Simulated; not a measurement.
# Te3Cd3Sc2Sb2, PBE: a self-consistent calculation at fixed positions

Program: an electronic-structure code (development build), plane waves with its own PAW datasets. The cell is a stack of two films. It was generated, and needn't be a real material.

## Input

Lengths are in Å, energies in eV and positions fractional. Keys for the starting density, mixing and convergence are left out.

```yaml
crystal:
  lattice:
    - [3.861548, 0.008444, 0.012085]
    - [1.08355, 3.575663, 0.014383]
    - [0.058753, 0.05788, 18.839636]
  atoms:
    - { symbol: Te, position: [0.031914, 0.409535, 0.135132] }
    - { symbol: Te, position: [0.376147, 0.759713, 0.351226] }
    - { symbol: Te, position: [0.688722, 0.082953, 0.572584] }
    - { symbol: Cd, position: [0.695946, 0.092147, 0.081156] }
    - { symbol: Cd, position: [0.026635, 0.422142, 0.299531] }
    - { symbol: Cd, position: [0.37902, 0.748837, 0.520051] }
    - { symbol: Sc, position: [0.381454, 0.717257, 0.717873] }
    - { symbol: Sc, position: [0.381984, 0.711585, 0.871614] }
    - { symbol: Sb, position: [0.881767, 0.21751, 0.795224] }
    - { symbol: Sb, position: [0.885679, 0.221711, 0.94998] }
kpoints:
  mp_grid: { grid: [5, 5, 1], shift: [0.0, 0.5, 0.0] }
magnetization:
  spin_polarized: false
scf:
  occupations: { method: fermi_dirac }
  lower_state_search: "off"
hamiltonian:
  pseudopotentials: { kind: paw }
  xc: pbe
basis:
  ecutwfc: 420
```

## Result

- Free energy: -62939.4557 eV per cell, -6293.9456 eV per atom (its zero depends on the PAW datasets)
- Energy extrapolated to zero smearing: -62939.4003 eV per cell
- Valence electrons: 160
- k-points at the start of the run: 13
- Spin: not polarised

Electrons near each atom are the smooth valence density's integral over a sphere (radii in Å: Te 1.40, Cd 1.40, Sc 1.40, Sb 1.40). The spheres may overlap, only waves up to 11 Å⁻¹ are summed, and the values aren't ionic charges.

| Atom | Electrons |
|---|---|
| Te 1 | 14.51 |
| Te 2 | 14.47 |
| Te 3 | 14.56 |
| Cd 4 | 19.25 |
| Cd 5 | 19.11 |
| Cd 6 | 19.19 |
| Sc 7 | 9.58 |
| Sc 8 | 9.85 |
| Sb 9 | 13.45 |
| Sb 10 | 13.32 |

Long-wave Fourier components of the smooth valence density, as its integral over the cell times exp(-iG·r), in electrons:

| h k l | d, Å | Re | Im |
|---|---|---|---|
| 0 0 1 | 18.839 | 2.01 | -6.43 |
| 0 0 2 | 9.419 | 5.47 | -0.20 |
| 0 0 3 | 6.280 | -6.61 | 1.01 |
| 0 0 4 | 4.710 | -7.34 | -49.0 |
| 0 0 5 | 3.768 | -38.2 | 40.5 |
| 1 0 0 | 3.693 | 2.26 | 5.44 |
| 1 0 1 | 3.627 | 17.2 | 7.16 |
| 1 0 -1 | 3.621 | 30.8 | 39.3 |
| 0 1 0 | 3.573 | 0.79 | -6.52 |
| 0 1 1 | 3.515 | -3.57 | -17.1 |
| 0 1 -1 | 3.507 | 6.69 | -50.0 |
| 1 0 2 | 3.443 | -2.28 | 18.1 |
| 1 0 -2 | 3.433 | -40.0 | 6.13 |
| 0 1 2 | 3.348 | 12.0 | -10.9 |

This state isn't known to be the ground state.
